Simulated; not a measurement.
# CaO6Pd, PBE: a self-consistent calculation at fixed positions

Program: an electronic-structure code (development build), plane waves with its own PAW datasets. The cell is a known structure type with other elements put in, then strained and with its atoms displaced. It was generated, and needn't be a real material.

## Input

Lengths are in Å, energies in eV and positions fractional. Keys for the starting density, mixing and convergence are left out.

```yaml
crystal:
  lattice:
    - [2.511795, 4.07426, -0.050431]
    - [-2.570799, 4.108326, -0.027813]
    - [-2.572325, 1.338463, 4.645051]
  atoms:
    - { symbol: Ca, position: [0.521352, 0.002567, 0.491244] }
    - { symbol: O, position: [0.269298, 0.855003, 0.749849] }
    - { symbol: O, position: [0.865118, 0.489652, 0.78472] }
    - { symbol: O, position: [0.643456, 0.110649, 0.792338] }
    - { symbol: O, position: [0.699587, 0.128367, 0.199427] }
    - { symbol: O, position: [0.097126, 0.520876, 0.222734] }
    - { symbol: O, position: [0.36562, 0.829808, 0.207195] }
    - { symbol: Pd, position: [0.001063, 0.978728, 0.993607] }
kpoints:
  mp_grid: { grid: [5, 5, 4], shift: [0.5, 0.5, 0.0] }
magnetization:
  spin_polarized: false
scf:
  occupations: { method: fermi_dirac }
  lower_state_search: "off"
hamiltonian:
  pseudopotentials: { kind: paw }
  xc: pbe
basis:
  ecutwfc: 420
```

## Result

- Free energy: -12175.3233 eV per cell, -1521.9154 eV per atom (its zero depends on the PAW datasets)
- Energy extrapolated to zero smearing: -12175.1154 eV per cell
- Valence electrons: 64
- k-points at the start of the run: 51
- Spin: not polarised

Electrons near each atom are the smooth valence density's integral over a sphere (radii in Å: Ca 1.40, O 0.95, Pd 1.40). The spheres may overlap, only waves up to 11 Å⁻¹ are summed, and the values aren't ionic charges.

| Atom | Electrons |
|---|---|
| Ca 1 | 9.77 |
| O 2 | 5.45 |
| O 3 | 5.48 |
| O 4 | 5.72 |
| O 5 | 5.55 |
| O 6 | 5.56 |
| O 7 | 5.63 |
| Pd 8 | 19.55 |

Long-wave Fourier components of the smooth valence density, as its integral over the cell times exp(-iG·r), in electrons:

| h k l | d, Å | Re | Im |
|---|---|---|---|
| 0 0 1 | 4.646 | 13.3 | 0.38 |
| 0 1 1 | 4.145 | 7.95 | 2.49 |
| 1 0 0 | 4.080 | 5.37 | 1.74 |
| 1 1 0 | 3.945 | 7.28 | 3.33 |
| 0 1 0 | 3.690 | 22.1 | 3.40 |
| 1 0 -1 | 3.682 | 22.8 | -0.30 |
| 1 1 1 | 3.499 | 23.9 | 3.03 |
| 0 1 2 | 2.715 | 15.3 | -0.66 |
| 1 0 1 | 2.682 | 11.3 | 1.63 |
| 1 1 -1 | 2.678 | 10.7 | 0.43 |
| 1 -1 -1 | 2.541 | 2.18 | -2.62 |
| 1 2 1 | 2.417 | 8.54 | 2.06 |
| 2 1 0 | 2.389 | 0.74 | -2.68 |
| 1 0 -2 | 2.357 | 7.64 | -0.38 |

This state isn't known to be the ground state.
